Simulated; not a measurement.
# Te4P2, RPBE: a self-consistent calculation at fixed positions

Program: an electronic-structure code (development build), plane waves with its own PAW datasets. The cell is a known structure type with other elements put in, at an estimated volume. It was generated, and needn't be a real material.

## Input

Lengths are in Å, energies in eV and positions fractional. Keys for the starting density, mixing and convergence are left out.

```yaml
crystal:
  lattice:
    - [6.350408, 0.0, 0.0]
    - [0.0, 6.939591, 0.0]
    - [0.0, 0.0, 4.208881]
  atoms:
    - { symbol: Te, position: [0.25, 0.34489, 0.0] }
    - { symbol: Te, position: [0.75, 0.65511, 0.0] }
    - { symbol: Te, position: [0.75, 0.15511, 0.5] }
    - { symbol: Te, position: [0.25, 0.84489, 0.5] }
    - { symbol: P, position: [0.0, 0.0, 0.0] }
    - { symbol: P, position: [0.5, 0.5, 0.5] }
kpoints:
  mp_grid: { grid: [3, 3, 4], shift: [0.5, 0.5, 0.0] }
magnetization:
  spin_polarized: false
scf:
  occupations: { method: cold, width: 0.1756 }
  lower_state_search: "off"
hamiltonian:
  pseudopotentials: { kind: paw }
  xc: rpbe
basis:
  ecutwfc: 420
```

## Result

- Free energy: -29470.6728 eV per cell, -4911.7788 eV per atom (its zero depends on the PAW datasets)
- Energy extrapolated to zero smearing: -29470.6702 eV per cell
- Valence electrons: 74
- k-points at the start of the run: 12
- Spin: not polarised

Electrons near each atom are the smooth valence density's integral over a sphere (radii in Å: Te 1.40, P 1.39). The spheres may overlap, only waves up to 11 Å⁻¹ are summed, and the values aren't ionic charges.

| Atom | Electrons |
|---|---|
| Te 1 | 13.93 |
| Te 2 | 13.93 |
| Te 3 | 13.93 |
| Te 4 | 13.93 |
| P 5 | 4.14 |
| P 6 | 4.14 |

Long-wave Fourier components of the smooth valence density, as its integral over the cell times exp(-iG·r), in electrons:

| h k l | d, Å | Re | Im |
|---|---|---|---|
| 1 1 0 | 4.685 | 6.27 | 0.00 |
| 1 -1 0 | 4.685 | 6.27 | 0.00 |
| 0 1 1 | 3.599 | -19.4 | 0.00 |
| 0 1 -1 | 3.599 | -19.4 | 0.00 |
| 1 0 1 | 3.508 | 4.54 | 0.00 |
| 1 0 -1 | 3.508 | 4.54 | 0.00 |
| 0 2 0 | 3.470 | -11.0 | 0.00 |
| 2 0 0 | 3.175 | -35.3 | 0.00 |
| 1 1 1 | 3.131 | -32.1 | 0.00 |
| 1 1 -1 | 3.131 | -32.1 | 0.00 |
| 1 -1 1 | 3.131 | 32.1 | 0.00 |
| 1 -1 -1 | 3.131 | 32.1 | 0.00 |
| 1 2 0 | 3.045 | 35.1 | 0.00 |
| 1 -2 0 | 3.045 | -35.1 | 0.00 |

This state isn't known to be the ground state.
